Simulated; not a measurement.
# Ca4OSb2, PBE: a self-consistent calculation at fixed positions

Program: an electronic-structure code (development build), plane waves with its own PAW datasets. The cell is strained, with displaced atoms. It was generated, and needn't be a real material.

## Input

Lengths are in Å, energies in eV and positions fractional. Keys for the starting density, mixing and convergence are left out.

```yaml
crystal:
  lattice:
    - [0.197799, 4.598407, 0.033271]
    - [4.503058, 0.197799, -0.020325]
    - [2.385937, 2.339976, -8.097824]
  atoms:
    - { symbol: Ca, position: [0.511611, 0.991719, 0.998544] }
    - { symbol: Ca, position: [0.990634, 0.496862, 0.997486] }
    - { symbol: Ca, position: [0.307913, 0.34407, 0.340089] }
    - { symbol: Ca, position: [0.640371, 0.677341, 0.665738] }
    - { symbol: O, position: [0.51874, 0.496217, 0.001461] }
    - { symbol: Sb, position: [0.124405, 0.136275, 0.727613] }
    - { symbol: Sb, position: [0.844929, 0.851125, 0.285985] }
kpoints:
  mp_grid: { grid: [4, 4, 3], shift: [0.5, 0.0, 0.5] }
magnetization:
  spin_polarized: false
scf:
  occupations: { method: fermi_dirac }
  lower_state_search: "off"
hamiltonian:
  pseudopotentials: { kind: paw }
  xc: pbe
basis:
  ecutwfc: 420
```

## Result

- Free energy: -20812.2381 eV per cell, -2973.1769 eV per atom (its zero depends on the PAW datasets)
- Energy extrapolated to zero smearing: -20812.2379 eV per cell
- Valence electrons: 76
- k-points at the start of the run: 24
- Spin: not polarised

Electrons near each atom are the smooth valence density's integral over a sphere (radii in Å: Ca 1.40, O 0.95, Sb 1.40). The spheres may overlap, only waves up to 11 Å⁻¹ are summed, and the values aren't ionic charges.

| Atom | Electrons |
|---|---|
| Ca 1 | 8.70 |
| Ca 2 | 8.69 |
| Ca 3 | 8.43 |
| Ca 4 | 8.44 |
| O 5 | 5.68 |
| Sb 6 | 13.33 |
| Sb 7 | 13.30 |

Long-wave Fourier components of the smooth valence density, as its integral over the cell times exp(-iG·r), in electrons:

| h k l | d, Å | Re | Im |
|---|---|---|---|
| 0 0 1 | 8.103 | 9.43 | 0.55 |
| 1 0 0 | 4.429 | 2.26 | 1.87 |
| 1 0 1 | 4.394 | 2.66 | 1.51 |
| 0 1 1 | 4.338 | 2.85 | 0.65 |
| 0 1 0 | 4.316 | 1.84 | 1.17 |
| 0 0 2 | 4.052 | -7.80 | 2.27 |
| 1 0 -1 | 3.522 | -10.1 | 1.18 |
| 1 0 2 | 3.470 | -10.0 | 3.00 |
| 0 1 2 | 3.470 | -9.85 | -0.41 |
| 0 1 -1 | 3.437 | -10.0 | -1.98 |
| 1 1 1 | 3.357 | 24.3 | 1.75 |
| 1 1 0 | 3.106 | -16.3 | -1.83 |
| 1 1 2 | 3.098 | -16.1 | -1.65 |
| 1 -1 0 | 3.077 | 22.3 | 3.43 |

This state isn't known to be the ground state.
